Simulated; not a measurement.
# CoO, r2SCANh: a self-consistent calculation at fixed positions

Program: an electronic-structure code (development build), plane waves with its own PAW datasets. The cell is a known structure type with other elements put in, at an estimated volume. It was generated, and needn't be a real material.

## Input

Lengths are in Å, energies in eV and positions fractional. Keys for the starting density, mixing and convergence are left out.

```yaml
crystal:
  lattice:
    - [0.0, 1.985177, 1.985177]
    - [1.985177, 0.0, 1.985177]
    - [1.985177, 1.985177, 0.0]
  atoms:
    - { symbol: Co, position: [0.0, 0.0, 0.0], spin: 3.0 }
    - { symbol: O, position: [0.5, 0.5, 0.5], spin: 0.0 }
kpoints:
  mp_grid: { grid: [8, 8, 8], shift: [0, 0, 0] }
magnetization:
  spin_polarized: true
scf:
  occupations: { method: fermi_dirac, width: 0.0951 }
hamiltonian:
  pseudopotentials: { kind: paw }
  xc: r2scanh
basis:
  ecutwfc: 500
```

## Result

- Free energy: -5698.2898 eV per cell, -2849.1449 eV per atom (its zero depends on the PAW datasets)
- Energy extrapolated to zero smearing: -5698.2898 eV per cell
- Valence electrons: 23
- k-points at the start of the run: 29
- Spin: collinear
- Total spin moment of the cell: about 3.0 μB

Electrons near each atom are the smooth valence density's integral over a sphere (radii in Å: Co 1.39, O 0.95). The spheres may overlap, only waves up to 11 Å⁻¹ are summed, and the values aren't ionic charges. The spin moments are the program's own, from other spheres that don't overlap.

| Atom | Electrons | Spin moment, μB |
|---|---|---|
| Co 1 | 17.36 | 2.56 |
| O 2 | 5.97 | 0.29 |

Long-wave Fourier components of the smooth valence density, as its integral over the cell times exp(-iG·r), in electrons:

| h k l | d, Å | Re | Im |
|---|---|---|---|
| 0 0 1 | 2.292 | 7.05 | 0.00 |
| 0 1 0 | 2.292 | 7.05 | 0.00 |
| 1 0 0 | 2.292 | 7.10 | 0.00 |
| 1 1 1 | 2.292 | 7.05 | 0.00 |
| 0 1 1 | 1.985 | 12.6 | 0.00 |
| 1 0 1 | 1.985 | 12.6 | 0.00 |
| 1 1 0 | 1.985 | 12.6 | 0.00 |
| 0 1 -1 | 1.404 | 8.03 | 0.00 |
| 1 0 -1 | 1.404 | 8.22 | 0.00 |
| 1 1 2 | 1.404 | 8.03 | 0.00 |
| 1 2 1 | 1.404 | 8.03 | 0.00 |
| 1 -1 0 | 1.404 | 8.22 | 0.00 |
| 2 1 1 | 1.404 | 8.22 | 0.00 |
| 0 1 2 | 1.197 | 4.16 | 0.00 |

This state isn't known to be the ground state. A hybrid can settle in a wrong state on a partly filled d or f shell, so these values are doubtful.
